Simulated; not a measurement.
# AuO2Cr, a composed functional: a self-consistent calculation at fixed positions

Program: an electronic-structure code (development build), plane waves with its own PAW datasets. The cell is a known structure type with other elements put in, then strained and with its atoms displaced. It was generated, and needn't be a real material.

## Input

Lengths are in Å, energies in eV and positions fractional. Keys for the starting density, mixing and convergence are left out.

```yaml
crystal:
  lattice:
    - [3.154662, 0.011083, -0.02196]
    - [-1.567733, 2.681041, 0.046134]
    - [-0.048496, -1.713237, 5.839474]
  atoms:
    - { symbol: Au, position: [0.011399, 0.980691, 0.989934] }
    - { symbol: O, position: [0.053443, 0.215539, 0.313272] }
    - { symbol: O, position: [0.899256, 0.828691, 0.679404] }
    - { symbol: Cr, position: [0.467921, 0.970719, 0.508958], spin: 3.0 }
kpoints:
  mp_grid: { grid: [7, 7, 3], shift: [0, 0, 0] }
magnetization:
  spin_polarized: true
scf:
  occupations: { method: fermi_dirac }
hamiltonian:
  pseudopotentials: { kind: paw }
  xc: { exchange: pbe, correlation: pbe, exx: { coeff: 0.323 } }
basis:
  ecutwfc: 420
```

## Result

- Free energy: -17660.4678 eV per cell, -4415.1169 eV per atom (its zero depends on the PAW datasets)
- Energy extrapolated to zero smearing: -17660.4678 eV per cell
- Valence electrons: 45
- k-points at the start of the run: 74
- Spin: collinear
- Total spin moment of the cell: about 3.0 μB

Electrons near each atom are the smooth valence density's integral over a sphere (radii in Å: Au 1.40, O 0.95, Cr 1.40). The spheres may overlap, only waves up to 11 Å⁻¹ are summed, and the values aren't ionic charges. The spin moments are the program's own, from other spheres that don't overlap.

| Atom | Electrons | Spin moment, μB |
|---|---|---|
| Au 1 | 18.45 | -0.01 |
| O 2 | 5.78 | -0.04 |
| O 3 | 5.90 | -0.02 |
| Cr 4 | 13.41 | 2.53 |

Long-wave Fourier components of the smooth valence density, as its integral over the cell times exp(-iG·r), in electrons:

| h k l | d, Å | Re | Im |
|---|---|---|---|
| 0 0 1 | 5.861 | -0.17 | 1.60 |
| 0 0 2 | 2.930 | 14.8 | 0.21 |
| 1 0 0 | 2.697 | 9.35 | -1.37 |
| 1 -1 0 | 2.690 | 7.63 | -0.40 |
| 0 1 -1 | 2.645 | 7.81 | -2.39 |
| 1 0 -1 | 2.605 | 18.6 | 0.82 |
| 0 1 0 | 2.588 | 20.9 | 2.36 |
| 1 -1 1 | 2.572 | 20.5 | -0.85 |
| 1 -1 -1 | 2.334 | 9.83 | -3.48 |
| 1 0 1 | 2.320 | 10.7 | 0.07 |
| 0 1 -2 | 2.265 | 9.23 | 3.37 |
| 0 1 1 | 2.162 | -5.86 | 1.36 |
| 1 0 -2 | 2.155 | -5.12 | -4.43 |
| 1 -1 2 | 2.121 | -5.33 | -1.99 |

This state isn't known to be the ground state.
